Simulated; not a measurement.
# Rb2Pd3S4, a composed functional: a self-consistent calculation at fixed positions

Program: an electronic-structure code (development build), plane waves with its own PAW datasets. The cell is a known structure type with other elements put in, at an estimated volume. It was generated, and needn't be a real material.

## Input

Lengths are in Å, energies in eV and positions fractional. Keys for the starting density, mixing and convergence are left out.

```yaml
crystal:
  lattice:
    - [-3.157002, 5.35554, 0.0]
    - [3.157002, 0.0, 6.570912]
    - [3.157002, 5.35554, 0.0]
  atoms:
    - { symbol: Rb, position: [0.343, 0.686, 0.657] }
    - { symbol: Rb, position: [0.657, 0.314, 0.343] }
    - { symbol: Pd, position: [0.0, 0.0, 0.0] }
    - { symbol: S, position: [0.29, 0.24, 0.05] }
    - { symbol: S, position: [0.95, 0.24, 0.71] }
    - { symbol: S, position: [0.71, 0.76, 0.95] }
    - { symbol: S, position: [0.05, 0.76, 0.29] }
    - { symbol: Pd, position: [0.0, 0.0, 0.5] }
    - { symbol: Pd, position: [0.5, 0.0, 0.0] }
kpoints:
  mp_grid: { grid: [4, 3, 4], shift: [0.0, 0.5, 0.0] }
magnetization:
  spin_polarized: false
scf:
  occupations: { method: fermi_dirac }
  lower_state_search: "off"
hamiltonian:
  pseudopotentials: { kind: paw }
  xc: { exchange: { rpbe: 0.41, pbe: 0.59 }, correlation: pbesol }
basis:
  ecutwfc: 420
```

## Result

- Free energy: -31139.7886 eV per cell, -3459.9765 eV per atom (its zero depends on the PAW datasets)
- Energy extrapolated to zero smearing: -31139.7869 eV per cell
- Valence electrons: 96
- k-points at the start of the run: 17
- Spin: not polarised

Electrons near each atom are the smooth valence density's integral over a sphere (radii in Å: Rb 1.40, Pd 1.40, S 1.32). The spheres may overlap, only waves up to 11 Å⁻¹ are summed, and the values aren't ionic charges.

| Atom | Electrons |
|---|---|
| Rb 1 | 7.45 |
| Rb 2 | 7.45 |
| Pd 3 | 17.40 |
| S 4 | 5.37 |
| S 5 | 5.37 |
| S 6 | 5.37 |
| S 7 | 5.37 |
| Pd 8 | 17.43 |
| Pd 9 | 17.43 |

Long-wave Fourier components of the smooth valence density, as the integral over the cell of the density times exp(-iG·r), in electrons:

| h k l | d, Å | Re | Im |
|---|---|---|---|
| 0 1 0 | 6.571 | 44.4 | 0.00 |
| 1 0 1 | 5.356 | -12.2 | 0.00 |
| 1 0 0 | 5.026 | 14.4 | 0.00 |
| 1 -1 0 | 5.026 | 14.4 | 0.00 |
| 0 0 1 | 5.026 | 14.4 | 0.00 |
| 0 1 1 | 5.026 | 14.4 | 0.00 |
| 1 1 1 | 4.151 | -19.0 | 0.00 |
| 1 -1 1 | 4.151 | -19.0 | 0.00 |
| 0 1 -1 | 3.412 | 18.2 | 0.00 |
| 0 2 1 | 3.412 | 18.2 | 0.00 |
| 1 1 0 | 3.412 | 18.2 | 0.00 |
| 1 -2 0 | 3.412 | 18.2 | 0.00 |
| 0 2 0 | 3.285 | 18.9 | 0.00 |
| 1 -1 -1 | 3.157 | 8.04 | 0.00 |

This state isn't known to be the ground state.
